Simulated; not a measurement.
# Se4Si2Tl2, PBE0: a self-consistent calculation at fixed positions

Program: an electronic-structure code (development build), plane waves with its own PAW datasets. The cell is a known structure type with other elements put in, then strained and with its atoms displaced. It was generated, and needn't be a real material.

## Input

Lengths are in Å, energies in eV and positions fractional. Keys for the starting density, mixing and convergence are left out.

```yaml
crystal:
  lattice:
    - [-3.91006, 3.845808, 3.240154]
    - [3.800001, -3.996637, 3.288055]
    - [3.928331, 4.014908, -3.417366]
  atoms:
    - { symbol: Se, position: [0.673288, 0.202303, 0.884335] }
    - { symbol: Se, position: [0.187666, 0.357086, 0.486271] }
    - { symbol: Se, position: [0.260361, 0.810589, 0.182908] }
    - { symbol: Se, position: [0.824523, 0.685453, 0.466606] }
    - { symbol: Si, position: [0.251006, 0.227185, 0.004196] }
    - { symbol: Si, position: [0.77638, 0.712637, 0.022681] }
    - { symbol: Tl, position: [0.787306, 0.243035, 0.510568] }
    - { symbol: Tl, position: [0.259879, 0.732779, 0.504832] }
kpoints:
  mp_grid: { grid: [2, 2, 2], shift: [0, 0, 0] }
magnetization:
  spin_polarized: false
scf:
  occupations: { method: cold, width: 0.0741 }
hamiltonian:
  pseudopotentials: { kind: paw }
  xc: pbe0
basis:
  ecutwfc: 420
```

## Result

The hybrid ran on the mesh above. Its free energy and density were then corrected to a 4×4×3 mesh, by adding the change that a PBE run showed between the two meshes.

- Free energy: -46037.9291 eV per cell, -5754.7411 eV per atom (its zero depends on the PAW datasets)
- Valence electrons: 98
- k-points at the start of the run: 8
- Spin: not polarised

Electrons near each atom are the smooth valence density's integral over a sphere (radii in Å: Se 1.40, Si 1.40, Tl 1.40). The spheres may overlap, only waves up to 11 Å⁻¹ are summed, and the values aren't ionic charges.

| Atom | Electrons |
|---|---|
| Se 1 | 14.97 |
| Se 2 | 15.47 |
| Se 3 | 15.21 |
| Se 4 | 14.99 |
| Si 5 | 2.52 |
| Si 6 | 2.65 |
| Tl 7 | 11.43 |
| Tl 8 | 11.88 |

Long-wave Fourier components of the smooth valence density, as its integral over the cell times exp(-iG·r), in electrons:

| h k l | d, Å | Re | Im |
|---|---|---|---|
| 0 0 1 | 5.517 | -27.2 | -7.05 |
| 1 -1 0 | 5.498 | -26.7 | -2.19 |
| 0 1 -1 | 5.133 | -3.32 | -6.23 |
| 1 0 -1 | 5.067 | 1.46 | 9.47 |
| 1 0 0 | 4.908 | 6.17 | -2.19 |
| 0 1 0 | 4.903 | -5.64 | 1.44 |
| 1 -1 1 | 3.927 | -11.3 | -10.1 |
| 1 -1 -1 | 3.862 | -4.59 | -8.85 |
| 1 1 -1 | 3.260 | 25.0 | 0.77 |
| 0 1 -2 | 3.162 | -29.4 | -4.67 |
| 1 0 -2 | 3.130 | 29.8 | 9.27 |
| 1 -2 1 | 3.114 | 32.0 | 9.13 |
| 2 -1 -1 | 3.070 | -31.6 | -7.77 |
| 2 -1 0 | 3.049 | 24.2 | 3.91 |

This state isn't known to be the ground state.
